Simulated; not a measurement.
# NZnLi, a composed functional: a self-consistent calculation at fixed positions

Program: an electronic-structure code (development build), plane waves with its own PAW datasets. The cell matches entry 1528616 of the Crystallography Open Database, at 1.016 times its volume per atom.

## Input

Lengths are in Å, energies in eV and positions fractional. Keys for the starting density, mixing and convergence are left out.

```yaml
crystal:
  lattice:
    - [0.0, 2.451199, 2.451199]
    - [2.451199, 0.0, 2.451199]
    - [2.451199, 2.451199, 0.0]
  atoms:
    - { symbol: "N", position: [0.0, 0.0, 0.0] }
    - { symbol: Zn, position: [0.75, 0.75, 0.75] }
    - { symbol: Li, position: [0.25, 0.25, 0.25] }
kpoints:
  mp_grid: { grid: [6, 6, 6], shift: [0.0, 0.0, 0.0] }
magnetization:
  spin_polarized: false
scf:
  occupations: { method: gaussian, width: 0.0151 }
  lower_state_search: "off"
hamiltonian:
  pseudopotentials: { kind: paw }
  xc: { exchange: { pbe: 0.27, slater: 0.73 }, correlation: pbesol }
basis:
  ecutwfc: 420
```

## Result

- Free energy: -3822.2218 eV per cell, -1274.0739 eV per atom (its zero depends on the PAW datasets)
- Energy extrapolated to zero smearing: -3822.2218 eV per cell
- Valence electrons: 20
- k-points at the start of the run: 16
- Spin: not polarised

Electrons near each atom are the smooth valence density's integral over a sphere (radii in Å: N 1.02, Zn 1.40, Li 1.40). The spheres may overlap, only waves up to 11 Å⁻¹ are summed, and the values aren't ionic charges.

| Atom | Electrons |
|---|---|
| N 1 | 4.76 |
| Zn 2 | 11.65 |
| Li 3 | 3.75 |

Long-wave Fourier components of the smooth valence density, as its integral over the cell times exp(-iG·r), in electrons:

| h k l | d, Å | Re | Im |
|---|---|---|---|
| 0 0 1 | 2.830 | 3.27 | 6.31 |
| 0 1 0 | 2.830 | 3.27 | 6.31 |
| 1 0 0 | 2.830 | 3.27 | 6.31 |
| 1 1 1 | 2.830 | 3.27 | -6.31 |
| 0 1 1 | 2.451 | -6.37 | 0.00 |
| 1 0 1 | 2.451 | -6.37 | 0.00 |
| 1 1 0 | 2.451 | -6.37 | 0.00 |
| 0 1 -1 | 1.733 | 8.43 | 0.00 |
| 1 0 -1 | 1.733 | 8.43 | 0.00 |
| 1 1 2 | 1.733 | 8.43 | 0.00 |
| 1 2 1 | 1.733 | 8.43 | 0.00 |
| 1 -1 0 | 1.733 | 8.43 | 0.00 |
| 2 1 1 | 1.733 | 8.43 | 0.00 |
| 0 1 2 | 1.478 | 0.91 | -3.57 |

This state isn't known to be the ground state.
